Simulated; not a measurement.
# Ca2Cs2Cd2S6, r2SCAN: a self-consistent calculation at fixed positions

Program: an electronic-structure code (development build), plane waves with its own PAW datasets. The cell is a known structure type with other elements put in, then strained and with its atoms displaced. It was generated, and needn't be a real material.

## Input

Lengths are in Å, energies in eV and positions fractional. Keys for the starting density, mixing and convergence are left out.

```yaml
crystal:
  lattice:
    - [4.192103, -0.057007, 0.020604]
    - [2.199102, -7.520793, -0.000186]
    - [-0.053682, -0.015116, -11.351837]
  atoms:
    - { symbol: Ca, position: [0.004938, 0.037545, 0.983568] }
    - { symbol: Ca, position: [0.971461, 0.011413, 0.537663] }
    - { symbol: Cs, position: [0.73542, 0.522403, 0.744619] }
    - { symbol: Cs, position: [0.278667, 0.46754, 0.268197] }
    - { symbol: Cd, position: [0.51629, 0.059007, 0.760239] }
    - { symbol: Cd, position: [0.54416, 0.969013, 0.255047] }
    - { symbol: S, position: [0.036962, 0.88229, 0.757212] }
    - { symbol: S, position: [0.981654, 0.116124, 0.267152] }
    - { symbol: S, position: [0.367602, 0.23454, 0.949958] }
    - { symbol: S, position: [0.670189, 0.735598, 0.43982] }
    - { symbol: S, position: [0.619217, 0.777445, 0.04049] }
    - { symbol: S, position: [0.352434, 0.219621, 0.544427] }
kpoints:
  mp_grid: { grid: [5, 3, 2], shift: [0.5, 0.0, 0.0] }
magnetization:
  spin_polarized: false
scf:
  occupations: { method: fermi_dirac }
  lower_state_search: "off"
hamiltonian:
  pseudopotentials: { kind: paw }
  xc: r2scan
basis:
  ecutwfc: 500
```

## Result

- Free energy: -36999.7619 eV per cell, -3083.3135 eV per atom (its zero depends on the PAW datasets)
- Energy extrapolated to zero smearing: -36999.5799 eV per cell
- Valence electrons: 114
- k-points at the start of the run: 16
- Spin: not polarised

Electrons near each atom are the smooth valence density's integral over a sphere (radii in Å: Ca 1.40, Cs 1.40, Cd 1.40, S 1.32). The spheres may overlap, only waves up to 11 Å⁻¹ are summed, and the values aren't ionic charges.

| Atom | Electrons |
|---|---|
| Ca 1 | 8.54 |
| Ca 2 | 8.52 |
| Cs 3 | 6.68 |
| Cs 4 | 6.69 |
| Cd 5 | 18.93 |
| Cd 6 | 18.81 |
| S 7 | 5.52 |
| S 8 | 5.41 |
| S 9 | 5.35 |
| S 10 | 5.11 |
| S 11 | 5.10 |
| S 12 | 5.29 |

Long-wave Fourier components of the smooth valence density, as its integral over the cell times exp(-iG·r), in electrons:

| h k l | d, Å | Re | Im |
|---|---|---|---|
| 0 0 1 | 11.351 | -0.57 | 3.01 |
| 0 1 0 | 7.490 | 48.2 | -6.20 |
| 0 1 1 | 6.260 | 9.36 | 1.09 |
| 0 1 -1 | 6.243 | -5.27 | -3.24 |
| 0 0 2 | 5.676 | -25.8 | 5.10 |
| 0 1 2 | 4.530 | -11.7 | 0.91 |
| 0 1 -2 | 4.517 | -13.1 | 0.05 |
| 1 1 0 | 4.065 | -23.0 | 6.64 |
| 1 0 0 | 4.008 | -20.3 | 6.51 |
| 1 1 -1 | 3.837 | 3.12 | -5.78 |
| 1 1 1 | 3.816 | -3.55 | 2.23 |
| 1 0 -1 | 3.791 | -0.05 | -3.54 |
| 0 0 3 | 3.784 | 3.19 | 6.20 |
| 1 0 1 | 3.767 | -3.04 | 0.50 |

This state isn't known to be the ground state.
